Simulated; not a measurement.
# Bi2Ag2K4, PBEsol: a self-consistent calculation at fixed positions

Program: an electronic-structure code (development build), plane waves with its own PAW datasets. The cell matches entry 7209319 of the Crystallography Open Database, at 1.045 times its volume per atom.

## Input

Lengths are in Å, energies in eV and positions fractional. Keys for the starting density, mixing and convergence are left out.

```yaml
crystal:
  lattice:
    - [5.358705, 4.252458, 0.0]
    - [5.358705, -4.252458, 0.0]
    - [0.0, 0.0, -6.424357]
  atoms:
    - { symbol: Bi, position: [0.2302, 0.7698, 0.75] }
    - { symbol: Bi, position: [0.7698, 0.2302, 0.25] }
    - { symbol: Ag, position: [0.496, 0.496, 0.0] }
    - { symbol: Ag, position: [0.504, 0.504, 0.5] }
    - { symbol: K, position: [0.678, 0.976, 0.737] }
    - { symbol: K, position: [0.322, 0.024, 0.237] }
    - { symbol: K, position: [0.976, 0.678, 0.263] }
    - { symbol: K, position: [0.024, 0.322, 0.763] }
kpoints:
  mp_grid: { grid: [3, 3, 3], shift: [0.0, 0.0, 0.5] }
magnetization:
  spin_polarized: false
scf:
  occupations: { method: fermi_dirac }
  lower_state_search: "off"
hamiltonian:
  pseudopotentials: { kind: paw }
  xc: pbesol
basis:
  ecutwfc: 420
```

## Result

- Free energy: -45595.0433 eV per cell, -5699.3804 eV per atom (its zero depends on the PAW datasets)
- Energy extrapolated to zero smearing: -45595.0427 eV per cell
- Valence electrons: 104
- k-points at the start of the run: 8
- Spin: not polarised

Electrons near each atom are the smooth valence density's integral over a sphere (radii in Å: Bi 1.40, Ag 1.40, K 1.40). The spheres may overlap, only waves up to 11 Å⁻¹ are summed, and the values aren't ionic charges.

| Atom | Electrons |
|---|---|
| Bi 1 | 12.93 |
| Bi 2 | 12.93 |
| Ag 3 | 17.99 |
| Ag 4 | 17.99 |
| K 5 | 7.82 |
| K 6 | 7.82 |
| K 7 | 7.82 |
| K 8 | 7.82 |

Long-wave Fourier components of the smooth valence density, as its integral over the cell times exp(-iG·r), in electrons:

| h k l | d, Å | Re | Im |
|---|---|---|---|
| 0 1 0 | 6.662 | -23.0 | 0.00 |
| 1 0 0 | 6.662 | -23.0 | 0.00 |
| 1 1 0 | 5.359 | 41.2 | 0.00 |
| 0 1 1 | 4.625 | -12.4 | -1.95 |
| 0 1 -1 | 4.625 | 12.4 | -1.95 |
| 1 0 1 | 4.625 | 12.4 | -1.95 |
| 1 0 -1 | 4.625 | -12.4 | -1.95 |
| 1 -1 0 | 4.253 | 2.08 | 0.00 |
| 1 1 1 | 4.115 | 0.00 | -0.18 |
| 1 1 -1 | 4.115 | 0.00 | -0.18 |
| 1 -1 1 | 3.546 | -17.2 | 0.00 |
| 1 -1 -1 | 3.546 | 17.2 | 0.00 |
| 0 2 0 | 3.331 | 13.8 | 0.00 |
| 2 0 0 | 3.331 | 13.8 | 0.00 |

This state isn't known to be the ground state.
